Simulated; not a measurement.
# Bi4I4S4, PBE: a self-consistent calculation at fixed positions

Program: an electronic-structure code (development build), plane waves with its own PAW datasets. The cell is strained, with displaced atoms. It was generated, and needn't be a real material.

## Input

Lengths are in Å, energies in eV and positions fractional. Keys for the starting density, mixing and convergence are left out.

```yaml
crystal:
  lattice:
    - [8.380969, -0.03707, -0.013257]
    - [-0.044475, 10.043909, -0.071139]
    - [-0.006488, -0.029016, 4.083473]
  atoms:
    - { symbol: Bi, position: [0.128214, 0.131168, 0.255593] }
    - { symbol: Bi, position: [0.857251, 0.867274, 0.763188] }
    - { symbol: Bi, position: [0.62592, 0.376103, 0.244689] }
    - { symbol: Bi, position: [0.376622, 0.62802, 0.757985] }
    - { symbol: I, position: [0.480885, 0.819835, 0.247889] }
    - { symbol: I, position: [0.521999, 0.180217, 0.754262] }
    - { symbol: I, position: [0.979113, 0.670106, 0.245214] }
    - { symbol: I, position: [0.022782, 0.321918, 0.751386] }
    - { symbol: S, position: [0.830877, 0.041318, 0.241352] }
    - { symbol: S, position: [0.174972, 0.957312, 0.721115] }
    - { symbol: S, position: [0.32237, 0.46199, 0.240242] }
    - { symbol: S, position: [0.683733, 0.533483, 0.728332] }
kpoints:
  mp_grid: { grid: [2, 2, 5], shift: [0.5, 0.0, 0.0] }
magnetization:
  spin_polarized: false
scf:
  occupations: { method: fermi_dirac }
  lower_state_search: "off"
hamiltonian:
  pseudopotentials: { kind: paw }
  xc: pbe
basis:
  ecutwfc: 420
```

## Result

- Free energy: -83248.7784 eV per cell, -6937.3982 eV per atom (its zero depends on the PAW datasets)
- Energy extrapolated to zero smearing: -83248.7779 eV per cell
- Valence electrons: 152
- k-points at the start of the run: 10
- Spin: not polarised

Electrons near each atom are the smooth valence density's integral over a sphere (radii in Å: Bi 1.40, I 1.40, S 1.32). The spheres may overlap, only waves up to 11 Å⁻¹ are summed, and the values aren't ionic charges.

| Atom | Electrons |
|---|---|
| Bi 1 | 12.73 |
| Bi 2 | 12.67 |
| Bi 3 | 12.76 |
| Bi 4 | 12.73 |
| I 5 | 15.14 |
| I 6 | 15.14 |
| I 7 | 15.11 |
| I 8 | 15.14 |
| S 9 | 5.30 |
| S 10 | 5.25 |
| S 11 | 5.30 |
| S 12 | 5.32 |

Long-wave Fourier components of the smooth valence density, as its integral over the cell times exp(-iG·r), in electrons:

| h k l | d, Å | Re | Im |
|---|---|---|---|
| 0 1 0 | 10.043 | -1.95 | -0.15 |
| 1 0 0 | 8.381 | -0.85 | 1.04 |
| 1 -1 0 | 6.463 | 7.58 | 1.16 |
| 1 1 0 | 6.407 | 5.20 | -1.01 |
| 0 2 0 | 5.021 | -20.1 | -0.53 |
| 1 -2 0 | 4.324 | 19.0 | 1.94 |
| 1 2 0 | 4.291 | -17.4 | -1.21 |
| 2 0 0 | 4.190 | 37.0 | -0.67 |
| 0 0 1 | 4.083 | 1.55 | -0.10 |
| 2 -1 0 | 3.880 | 35.0 | 0.96 |
| 2 1 0 | 3.855 | -38.6 | -1.51 |
| 0 1 -1 | 3.801 | -12.3 | 0.06 |
| 0 1 1 | 3.764 | 11.4 | 1.19 |
| 1 0 -1 | 3.675 | 0.43 | 1.65 |

This state isn't known to be the ground state.
